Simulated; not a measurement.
# S2B2Ti2, HSE06: a self-consistent calculation at fixed positions

Program: an electronic-structure code (development build), plane waves with its own PAW datasets. The cell is a known structure type with other elements put in, at an estimated volume. It was generated, and needn't be a real material.

## Input

Lengths are in Å, energies in eV and positions fractional. Keys for the starting density, mixing and convergence are left out.

```yaml
crystal:
  lattice:
    - [3.307481, 0.0, 0.0]
    - [0.0, 3.307481, 0.0]
    - [0.0, 0.0, 7.517426]
  atoms:
    - { symbol: S, position: [0.0, 0.5, 0.622] }
    - { symbol: S, position: [0.5, 0.0, 0.378] }
    - { symbol: B, position: [0.0, 0.0, 0.0] }
    - { symbol: B, position: [0.5, 0.5, 0.0] }
    - { symbol: Ti, position: [0.0, 0.5, 0.2725], spin: 1.0 }
    - { symbol: Ti, position: [0.5, 0.0, 0.7275], spin: -1.0 }
kpoints:
  mp_grid: { grid: [3, 3, 1], shift: [0, 0, 0] }
magnetization:
  spin_polarized: true
scf:
  occupations: { method: fermi_dirac }
hamiltonian:
  pseudopotentials: { kind: paw }
  xc: hse06
basis:
  ecutwfc: 420
```

## Result

The hybrid ran on the mesh above. Its free energy and density were then corrected to a 5×5×3 mesh, by adding the change that a PBE run showed between the two meshes.

- Free energy: -7117.6286 eV per cell, -1186.2714 eV per atom (its zero depends on the PAW datasets)
- Valence electrons: 42
- Spin: collinear, with every site's spin moment under 0.01 μB

Electrons near each atom are the smooth valence density's integral over a sphere (radii in Å: S 1.32, B 1.15, Ti 1.40). The spheres may overlap, only waves up to 11 Å⁻¹ are summed, and the values aren't ionic charges.

| Atom | Electrons |
|---|---|
| S 1 | 5.56 |
| S 2 | 5.56 |
| B 3 | 2.31 |
| B 4 | 2.31 |
| Ti 5 | 10.93 |
| Ti 6 | 10.93 |

Long-wave Fourier components of the smooth valence density, as its integral over the cell times exp(-iG·r), in electrons:

| h k l | d, Å | Re | Im |
|---|---|---|---|
| 0 0 1 | 7.517 | -5.31 | 0.00 |
| 0 0 2 | 3.759 | -12.5 | 0.00 |
| 0 1 1 | 3.027 | 0.00 | 10.7 |
| 0 1 -1 | 3.027 | 0.00 | -10.7 |
| 1 0 1 | 3.027 | 0.00 | -10.7 |
| 1 0 -1 | 3.027 | 0.00 | 10.7 |
| 0 0 3 | 2.506 | 8.92 | 0.00 |
| 0 1 2 | 2.483 | 0.00 | 0.12 |
| 0 1 -2 | 2.483 | 0.00 | -0.12 |
| 1 0 2 | 2.483 | 0.00 | -0.12 |
| 1 0 -2 | 2.483 | 0.00 | 0.12 |
| 1 1 0 | 2.339 | -12.9 | 0.00 |
| 1 -1 0 | 2.339 | -12.9 | 0.00 |
| 1 1 1 | 2.233 | 4.63 | 0.00 |

This state isn't known to be the ground state. A hybrid can settle in a wrong state on a partly filled d or f shell, so these values are doubtful.
